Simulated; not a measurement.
# P2Co2Cr2, PBE: a self-consistent calculation at fixed positions

Program: an electronic-structure code (development build), plane waves with its own PAW datasets. The cell is a known structure type with other elements put in, at an estimated volume. It was generated, and needn't be a real material.

## Input

Lengths are in Å, energies in eV and positions fractional. Keys for the starting density, mixing and convergence are left out.

```yaml
crystal:
  lattice:
    - [4.059364, 0.0, 0.0]
    - [-2.029682, 3.515516, 0.0]
    - [0.0, 0.0, 5.103966]
  atoms:
    - { symbol: P, position: [0.3333, 0.6667, 0.75] }
    - { symbol: P, position: [0.6666, 0.3333, 0.25] }
    - { symbol: Co, position: [0.3333, 0.6667, 0.25] }
    - { symbol: Co, position: [0.6666, 0.3333, 0.75] }
    - { symbol: Cr, position: [0.0, 0.0, 0.0] }
    - { symbol: Cr, position: [0.0, 0.0, 0.5] }
kpoints:
  mp_grid: { grid: [5, 5, 4], shift: [0.0, 0.0, 0.0] }
magnetization:
  spin_polarized: false
scf:
  occupations: { method: fermi_dirac }
  lower_state_search: "off"
hamiltonian:
  pseudopotentials: { kind: paw }
  xc: pbe
basis:
  ecutwfc: 420
```

## Result

- Free energy: -18520.2925 eV per cell, -3086.7154 eV per atom (its zero depends on the PAW datasets)
- Energy extrapolated to zero smearing: -18520.1326 eV per cell
- Valence electrons: 72
- k-points at the start of the run: 27
- Spin: not polarised

Electrons near each atom are the smooth valence density's integral over a sphere (radii in Å: P 1.39, Co 1.39, Cr 1.40). The spheres may overlap, only waves up to 11 Å⁻¹ are summed, and the values aren't ionic charges.

| Atom | Electrons |
|---|---|
| P 1 | 4.83 |
| P 2 | 4.83 |
| Co 3 | 17.07 |
| Co 4 | 17.07 |
| Cr 5 | 13.59 |
| Cr 6 | 13.59 |

Long-wave Fourier components of the smooth valence density, as the integral over the cell of the density times exp(-iG·r), in electrons:

| h k l | d, Å | Re | Im |
|---|---|---|---|
| 0 1 0 | 3.515 | 4.75 | 0.00 |
| 1 0 0 | 3.515 | 4.74 | -0.01 |
| 1 -1 0 | 3.515 | 4.74 | -0.01 |
| 0 1 1 | 2.895 | 18.7 | 0.00 |
| 0 1 -1 | 2.895 | -18.7 | 0.00 |
| 1 0 1 | 2.895 | -18.7 | -0.01 |
| 1 0 -1 | 2.895 | 18.7 | 0.01 |
| 1 -1 1 | 2.895 | 18.7 | 0.01 |
| 1 -1 -1 | 2.895 | -18.7 | -0.01 |
| 0 0 2 | 2.552 | -8.69 | 0.00 |
| 0 1 2 | 2.065 | 23.8 | 0.00 |
| 0 1 -2 | 2.065 | 23.8 | 0.00 |
| 1 0 2 | 2.065 | 23.8 | 0.00 |
| 1 0 -2 | 2.065 | 23.8 | 0.00 |

This state isn't known to be the ground state. Spin polarisation was switched off, and a magnetic state may lie much lower.
